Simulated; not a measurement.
# Na4Ag2Sb2, PBEsol: a self-consistent calculation at fixed positions

Program: an electronic-structure code (development build), plane waves with its own PAW datasets. The cell is strained, with displaced atoms. It was generated, and needn't be a real material.

## Input

Lengths are in Å, energies in eV and positions fractional. Keys for the starting density, mixing and convergence are left out.

```yaml
crystal:
  lattice:
    - [4.695151, 3.938023, -0.038194]
    - [4.691084, -3.933241, -0.015414]
    - [0.033306, 0.016641, -5.821277]
  atoms:
    - { symbol: Na, position: [0.670422, 0.972318, 0.766716] }
    - { symbol: Na, position: [0.31588, 0.041168, 0.274913] }
    - { symbol: Na, position: [0.976988, 0.676538, 0.236902] }
    - { symbol: Na, position: [0.009004, 0.331864, 0.762809] }
    - { symbol: Ag, position: [0.500038, 0.507233, 0.996117] }
    - { symbol: Ag, position: [0.500572, 0.493358, 0.516636] }
    - { symbol: Sb, position: [0.221723, 0.789803, 0.760864] }
    - { symbol: Sb, position: [0.776678, 0.217519, 0.249316] }
kpoints:
  mp_grid: { grid: [3, 3, 3], shift: [0.5, 0.5, 0.5] }
magnetization:
  spin_polarized: false
scf:
  occupations: { method: fermi_dirac }
  lower_state_search: "off"
hamiltonian:
  pseudopotentials: { kind: paw }
  xc: pbesol
basis:
  ecutwfc: 420
```

## Result

- Free energy: -33766.8016 eV per cell, -4220.8502 eV per atom (its zero depends on the PAW datasets)
- Energy extrapolated to zero smearing: -33766.8014 eV per cell
- Valence electrons: 104
- k-points at the start of the run: 14
- Spin: not polarised

Electrons near each atom are the smooth valence density's integral over a sphere (radii in Å: Na 1.40, Ag 1.40, Sb 1.40). The spheres may overlap, only waves up to 11 Å⁻¹ are summed, and the values aren't ionic charges.

| Atom | Electrons |
|---|---|
| Na 1 | 8.23 |
| Na 2 | 8.23 |
| Na 3 | 8.23 |
| Na 4 | 8.23 |
| Ag 5 | 18.12 |
| Ag 6 | 18.10 |
| Sb 7 | 13.21 |
| Sb 8 | 13.20 |

Long-wave Fourier components of the smooth valence density, as the integral over the cell of the density times exp(-iG·r), in electrons:

| h k l | d, Å | Re | Im |
|---|---|---|---|
| 1 0 0 | 6.034 | -20.6 | 0.49 |
| 0 1 0 | 6.028 | -19.9 | -0.54 |
| 0 0 1 | 5.821 | 1.92 | 2.20 |
| 1 1 0 | 4.693 | 37.4 | -0.70 |
| 1 0 1 | 4.214 | 11.8 | -1.35 |
| 0 1 1 | 4.194 | -12.7 | 0.85 |
| 0 1 -1 | 4.181 | 11.1 | 4.11 |
| 1 0 -1 | 4.165 | -8.95 | 3.43 |
| 1 -1 0 | 3.936 | 0.56 | -1.26 |
| 1 1 1 | 3.674 | 2.24 | 2.18 |
| 1 1 -1 | 3.633 | -1.45 | -1.74 |
| 1 -1 1 | 3.269 | -19.3 | 2.57 |
| 1 -1 -1 | 3.252 | 17.2 | 2.73 |
| 2 0 0 | 3.017 | 13.5 | 0.18 |

This state isn't known to be the ground state.
